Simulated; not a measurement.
# N2CH6, a composed functional: a self-consistent calculation at fixed positions

Program: an electronic-structure code (development build), plane waves with its own PAW datasets. The system is an isolated atom, molecule or cluster in a periodic box.

## Input

Lengths are in Å, energies in eV and positions fractional. Keys for the starting density, mixing and convergence are left out.

```yaml
crystal:
  lattice:
    - [11.945761, 0.0, 0.0]
    - [0.0, 12.558396, 0.0]
    - [0.0, 0.0, 12.637047]
  atoms:
    - { symbol: "N", position: [0.472387884, 0.408140646, 0.426811888] }
    - { symbol: C, position: [0.511833146, 0.520080049, 0.467967808] }
    - { symbol: "N", position: [0.464901471, 0.537840292, 0.565982194] }
    - { symbol: H, position: [0.526012173, 0.382144883, 0.379766478] }
    - { symbol: H, position: [0.401743081, 0.429597157, 0.381911072] }
    - { symbol: H, position: [0.598256919, 0.516411158, 0.474217299] }
    - { symbol: H, position: [0.48577977, 0.578288889, 0.407512691] }
    - { symbol: H, position: [0.487296731, 0.617855117, 0.582441535] }
    - { symbol: H, position: [0.507017863, 0.495544773, 0.620233522] }
kpoints:
  mp_grid: { grid: [1, 1, 1], shift: [0.0, 0.0, 0.0] }
magnetization:
  spin_polarized: false
scf:
  occupations: { method: fixed }
  lower_state_search: "off"
hamiltonian:
  pseudopotentials: { kind: paw }
  xc:
    exchange: { pbe: { weight: 1.0, kappa: 0.553, mu: 0.2678 } }
    correlation: lyp
basis:
  ecutwfc: 420
```

## Result

- Free energy: -1118.6890 eV per cell, -124.2988 eV per atom (its zero depends on the PAW datasets)
- Valence electrons: 20
- k-points at the start of the run: 1
- Spin: not polarised

Electrons near each atom are the smooth valence density's integral over a sphere (radii in Å: N 1.02, C 1.06, H 0.66). The spheres may overlap, only waves up to 11 Å⁻¹ are summed, and the values aren't ionic charges.

| Atom | Electrons |
|---|---|
| N 1 | 5.39 |
| C 2 | 4.86 |
| N 3 | 5.54 |
| H 4 | 1.14 |
| H 5 | 0.91 |
| H 6 | 0.97 |
| H 7 | 0.88 |
| H 8 | 0.89 |
| H 9 | 1.00 |

Long-wave Fourier components of the smooth valence density, as its integral over the cell times exp(-iG·r), in electrons:

| h k l | d, Å | Re | Im |
|---|---|---|---|
| 0 0 1 | 12.637 | -17.5 | -1.77 |
| 0 1 0 | 12.558 | -17.8 | -1.02 |
| 1 0 0 | 11.946 | -18.8 | -1.75 |
| 0 1 1 | 8.908 | 13.3 | 1.98 |
| 0 1 -1 | 8.908 | 17.8 | -0.52 |
| 1 0 1 | 8.681 | 16.4 | 3.05 |
| 1 0 -1 | 8.681 | 16.4 | -0.19 |
| 1 1 0 | 8.655 | 16.3 | 2.42 |
| 1 -1 0 | 8.655 | 17.1 | 0.54 |
| 1 1 1 | 7.141 | -12.3 | -2.59 |
| 1 1 -1 | 7.141 | -16.4 | -1.15 |
| 1 -1 1 | 7.141 | -17.1 | -2.06 |
| 1 -1 -1 | 7.141 | -12.8 | 1.03 |
| 0 0 2 | 6.319 | 11.2 | 2.78 |

This state isn't known to be the ground state.
